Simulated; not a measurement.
# CdCr3N, a composed functional: a self-consistent calculation at fixed positions

Program: an electronic-structure code (development build), plane waves with its own PAW datasets. The cell is a known structure type with other elements put in, at an estimated volume. It was generated, and needn't be a real material.

## Input

Lengths are in Å, energies in eV and positions fractional. Keys for the starting density, mixing and convergence are left out.

```yaml
crystal:
  lattice:
    - [3.93965102, 0.0, 0.0]
    - [0.0, 3.93965102, 0.0]
    - [0.0, 0.0, 3.93965102]
  atoms:
    - { symbol: Cd, position: [0.0, 0.0, 0.0] }
    - { symbol: Cr, position: [0.0, 0.5, 0.5] }
    - { symbol: Cr, position: [0.5, 0.0, 0.5] }
    - { symbol: Cr, position: [0.5, 0.5, 0.0] }
    - { symbol: "N", position: [0.5, 0.5, 0.5] }
kpoints:
  mp_grid: { grid: [3, 3, 3], shift: [0, 0, 0] }
magnetization:
  spin_polarized: false
scf:
  occupations: { method: fermi_dirac }
hamiltonian:
  pseudopotentials: { kind: paw }
  xc:
    exchange: pbe
    correlation: pbe
    exx: { coeff: 0.17, omega: 0.144 }
basis:
  ecutwfc: 420
```

## Result

The hybrid ran on the mesh above. Its free energy and density were then corrected to a 5×5×5 mesh, by adding the change that a PBE run showed between the two meshes.

- Free energy: -18769.0729 eV per cell, -3753.8146 eV per atom (its zero depends on the PAW datasets)
- Valence electrons: 67
- k-points at the start of the run: 4
- Spin: not polarised

Electrons near each atom are the smooth valence density's integral over a sphere (radii in Å: Cd 1.40, Cr 1.40, N 1.02). The spheres may overlap, only waves up to 11 Å⁻¹ are summed, and the values aren't ionic charges.

| Atom | Electrons |
|---|---|
| Cd 1 | 19.13 |
| Cr 2 | 13.83 |
| Cr 3 | 13.83 |
| Cr 4 | 13.83 |
| N 5 | 5.18 |

Long-wave Fourier components of the smooth valence density, as its integral over the cell times exp(-iG·r), in electrons:

| h k l | d, Å | Re | Im |
|---|---|---|---|
| 0 0 1 | 3.940 | 0.86 | 0.00 |
| 0 1 0 | 3.940 | 0.86 | 0.00 |
| 1 0 0 | 3.940 | 0.86 | 0.00 |
| 0 1 1 | 2.786 | 6.98 | 0.00 |
| 0 1 -1 | 2.786 | 6.98 | 0.00 |
| 1 0 1 | 2.786 | 6.98 | 0.00 |
| 1 0 -1 | 2.786 | 6.98 | 0.00 |
| 1 1 0 | 2.786 | 6.98 | 0.00 |
| 1 -1 0 | 2.786 | 6.98 | 0.00 |
| 1 1 1 | 2.275 | 30.5 | 0.00 |
| 1 1 -1 | 2.275 | 30.5 | 0.00 |
| 1 -1 1 | 2.275 | 30.5 | 0.00 |
| 1 -1 -1 | 2.275 | 30.5 | 0.00 |
| 0 0 2 | 1.970 | 30.4 | 0.00 |

This state isn't known to be the ground state.
